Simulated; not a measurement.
# Rh2BaB2, PBE: a self-consistent calculation at fixed positions

Program: an electronic-structure code (development build), plane waves with its own PAW datasets. The cell matches entry 7209430 of the Crystallography Open Database, at 0.996 times its volume per atom.

## Input

Lengths are in Å, energies in eV and positions fractional. Keys for the starting density, mixing and convergence are left out.

```yaml
crystal:
  lattice:
    - [0.0, 3.909771, 0.0]
    - [3.909771, 0.0, 0.0]
    - [1.954885, 1.954885, -5.617487]
  atoms:
    - { symbol: Rh, position: [0.75, 0.25, 0.5] }
    - { symbol: Rh, position: [0.25, 0.75, 0.5] }
    - { symbol: Ba, position: [0.0, 0.0, 0.0] }
    - { symbol: B, position: [0.319, 0.319, 0.362] }
    - { symbol: B, position: [0.681, 0.681, 0.638] }
kpoints:
  mp_grid: { grid: [5, 5, 3], shift: [0.5, 0.5, 0.0] }
magnetization:
  spin_polarized: false
scf:
  occupations: { method: fermi_dirac, width: 0.0184 }
  lower_state_search: "off"
hamiltonian:
  pseudopotentials: { kind: paw }
  xc: pbe
basis:
  ecutwfc: 420
```

## Result

- Free energy: -19069.5515 eV per cell, -3813.9103 eV per atom (its zero depends on the PAW datasets)
- Energy extrapolated to zero smearing: -19069.5504 eV per cell
- Valence electrons: 50
- k-points at the start of the run: 24
- Spin: not polarised

Electrons near each atom are the smooth valence density's integral over a sphere (radii in Å: Rh 1.40, Ba 1.40, B 1.15). The spheres may overlap, only waves up to 11 Å⁻¹ are summed, and the values aren't ionic charges.

| Atom | Electrons |
|---|---|
| Rh 1 | 16.72 |
| Rh 2 | 16.72 |
| Ba 3 | 7.40 |
| B 4 | 3.01 |
| B 5 | 3.01 |

Long-wave Fourier components of the smooth valence density, as its integral over the cell times exp(-iG·r), in electrons:

| h k l | d, Å | Re | Im |
|---|---|---|---|
| 0 0 1 | 5.617 | -25.6 | 0.00 |
| 0 1 0 | 3.693 | 3.22 | 0.00 |
| 1 0 0 | 3.693 | 3.22 | 0.00 |
| 0 1 1 | 3.693 | 3.22 | 0.00 |
| 1 0 1 | 3.693 | 3.22 | 0.00 |
| 0 0 2 | 2.809 | 22.5 | 0.00 |
| 1 1 1 | 2.765 | -14.6 | 0.00 |
| 1 -1 0 | 2.765 | -14.6 | 0.00 |
| 0 1 2 | 2.704 | 4.90 | 0.00 |
| 0 1 -1 | 2.704 | 4.90 | 0.00 |
| 1 0 2 | 2.704 | 4.90 | 0.00 |
| 1 0 -1 | 2.704 | 4.90 | 0.00 |
| 1 1 0 | 2.481 | 18.8 | 0.00 |
| 1 1 2 | 2.481 | 18.8 | 0.00 |

This state isn't known to be the ground state.
